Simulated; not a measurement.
# KNdS2, LDA: a self-consistent calculation at fixed positions

Program: an electronic-structure code (development build), plane waves with its own PAW datasets. The cell is strained, with displaced atoms. It was generated, and needn't be a real material.

## Input

Lengths are in Å, energies in eV and positions fractional. Keys for the starting density, mixing and convergence are left out.

```yaml
crystal:
  lattice:
    - [4.215626, 0.024659, 0.029275]
    - [-2.086458, 3.621593, 0.01944]
    - [-2.049355, 1.267984, 7.454276]
  atoms:
    - { symbol: K, position: [0.98877, 0.991773, 0.99391] }
    - { symbol: Nd, position: [0.503895, 0.50861, 0.498769], spin: 3, spin_axis: [0.09965, -0.73397, 0.67183] }
    - { symbol: S, position: [0.241106, 0.761354, 0.711694] }
    - { symbol: S, position: [0.756786, 0.21993, 0.29963] }
kpoints:
  mp_grid: { grid: [5, 5, 3], shift: [0.0, 0.0, 0.5] }
magnetization:
  noncollinear: true
  spin_orbit: false
scf:
  occupations: { method: fermi_dirac }
hamiltonian:
  pseudopotentials: { kind: paw }
  xc: lda
basis:
  ecutwfc: 420
```

## Result

- Free energy: -10386.3416 eV per cell, -2596.5854 eV per atom (its zero depends on the PAW datasets)
- Energy extrapolated to zero smearing: -10386.1492 eV per cell
- Valence electrons: 35
- k-points at the start of the run: 38
- Spin: spinor wavefunctions
- Total spin moment of the cell: about (0.3, -2.2, 2.0) μB

Electrons near each atom are the smooth valence density's integral over a sphere (radii in Å: K 1.40, Nd 1.40, S 1.32). The spheres may overlap, only waves up to 11 Å⁻¹ are summed, and the values aren't ionic charges. The spin moments are the program's own, under a smooth weight round each atom that overlaps its neighbours', so an atom can show some of a neighbour's spin and they needn't add up to the total.

| Atom | Electrons | Spin moment (x, y, z), μB |
|---|---|---|
| K 1 | 7.83 | 0.00, 0.00, 0.00 |
| Nd 2 | 11.48 | 0.29, -2.14, 1.96 |
| S 3 | 5.28 | -0.01, 0.05, -0.04 |
| S 4 | 5.30 | -0.01, 0.04, -0.04 |

Long-wave Fourier components of the smooth valence density, as its integral over the cell times exp(-iG·r), in electrons:

| h k l | d, Å | Re | Im |
|---|---|---|---|
| 0 0 1 | 7.456 | -7.04 | 0.33 |
| 0 0 2 | 3.728 | 7.99 | 1.03 |
| 1 0 0 | 3.629 | -1.81 | 0.61 |
| 1 -1 -1 | 3.580 | -1.41 | -0.30 |
| 0 1 0 | 3.576 | -1.17 | 0.79 |
| 0 1 1 | 3.474 | 6.75 | -0.01 |
| 1 0 -1 | 3.461 | 6.88 | -0.34 |
| 1 -1 0 | 3.454 | 6.81 | 0.68 |
| 1 0 1 | 3.095 | 17.3 | 0.29 |
| 1 -1 -2 | 3.040 | 16.9 | -0.10 |
| 0 1 -1 | 3.021 | 16.6 | 0.14 |
| 0 1 2 | 2.846 | 0.61 | 0.83 |
| 1 -1 1 | 2.821 | 0.77 | -0.15 |
| 1 0 -2 | 2.806 | 0.97 | 0.40 |

This state isn't known to be the ground state. An open f shell has many self-consistent states, and a run often ends in a higher one.
